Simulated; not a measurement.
# S7Na2Fe2Li6, PBE: a self-consistent calculation at fixed positions

Program: an electronic-structure code (development build), plane waves with its own PAW datasets. The cell is a stack of two films. It was generated, and needn't be a real material.

## Input

Lengths are in Å, energies in eV and positions fractional. Keys for the starting density, mixing and convergence are left out.

```yaml
crystal:
  lattice:
    - [4.768743, 0.008121, -0.027254]
    - [-2.395509, -6.519348, 0.040019]
    - [-0.062948, -0.044447, 10.956387]
  atoms:
    - { symbol: S, position: [0.848434, 0.861436, 0.308733] }
    - { symbol: S, position: [0.581388, 0.297989, 0.219489] }
    - { symbol: S, position: [0.168399, 0.530089, 0.451308] }
    - { symbol: S, position: [0.288549, 0.682638, 0.110442] }
    - { symbol: Na, position: [0.215229, 0.998732, 0.115668] }
    - { symbol: Na, position: [0.789369, 0.176549, 0.423019] }
    - { symbol: Fe, position: [0.968645, 0.570329, 0.265603] }
    - { symbol: Fe, position: [0.485978, 0.602245, 0.277762] }
    - { symbol: S, position: [0.509166, 0.261964, 0.655261] }
    - { symbol: S, position: [0.198449, 0.720397, 0.790944] }
    - { symbol: S, position: [0.925097, 0.174649, 0.929636] }
    - { symbol: Li, position: [0.644824, 0.597582, 0.687677] }
    - { symbol: Li, position: [0.407776, 0.08425, 0.81663] }
    - { symbol: Li, position: [0.15558, 0.505947, 0.943621] }
    - { symbol: Li, position: [0.316737, 0.917107, 0.609956] }
    - { symbol: Li, position: [0.984661, 0.348568, 0.750535] }
    - { symbol: Li, position: [0.7867, 0.810346, 0.883705] }
kpoints:
  mp_grid: { grid: [4, 3, 2], shift: [0.0, 0.0, 0.0] }
magnetization:
  spin_polarized: false
scf:
  occupations: { method: fermi_dirac }
  lower_state_search: "off"
hamiltonian:
  pseudopotentials: { kind: paw }
  xc: pbe
basis:
  ecutwfc: 420
```

## Result

- Free energy: -19488.2944 eV per cell, -1146.3703 eV per atom (its zero depends on the PAW datasets)
- Energy extrapolated to zero smearing: -19488.1241 eV per cell
- Valence electrons: 110
- k-points at the start of the run: 14
- Spin: not polarised

Electrons near each atom are the smooth valence density's integral over a sphere (radii in Å: S 1.32, Na 1.40, Fe 1.40, Li 1.40). The spheres may overlap, only waves up to 11 Å⁻¹ are summed, and the values aren't ionic charges.

| Atom | Electrons |
|---|---|
| S 1 | 5.46 |
| S 2 | 5.32 |
| S 3 | 5.25 |
| S 4 | 5.49 |
| Na 5 | 8.51 |
| Na 6 | 8.38 |
| Fe 7 | 16.09 |
| Fe 8 | 16.19 |
| S 9 | 5.40 |
| S 10 | 5.39 |
| S 11 | 5.33 |
| Li 12 | 2.69 |
| Li 13 | 3.10 |
| Li 14 | 3.40 |
| Li 15 | 2.75 |
| Li 16 | 2.99 |
| Li 17 | 2.61 |

Long-wave Fourier components of the smooth valence density, as its integral over the cell times exp(-iG·r), in electrons:

| h k l | d, Å | Re | Im |
|---|---|---|---|
| 0 0 1 | 10.956 | -1.29 | -31.4 |
| 0 1 0 | 6.515 | -18.3 | 9.17 |
| 0 1 1 | 5.620 | 22.5 | 22.4 |
| 0 1 -1 | 5.580 | -6.04 | -13.6 |
| 0 0 2 | 5.478 | -31.3 | 9.17 |
| 1 -1 0 | 4.483 | -13.4 | -0.23 |
| 1 0 0 | 4.473 | 3.95 | -3.88 |
| 0 1 2 | 4.210 | 21.1 | -23.9 |
| 0 1 -2 | 4.176 | 22.8 | -8.96 |
| 1 -1 -1 | 4.169 | 3.16 | -1.80 |
| 1 0 -1 | 4.153 | 0.50 | -9.87 |
| 1 0 1 | 4.130 | 8.45 | -13.2 |
| 1 -1 1 | 4.129 | 3.54 | -6.15 |
| 0 0 3 | 3.652 | 4.89 | 11.7 |

This state isn't known to be the ground state.
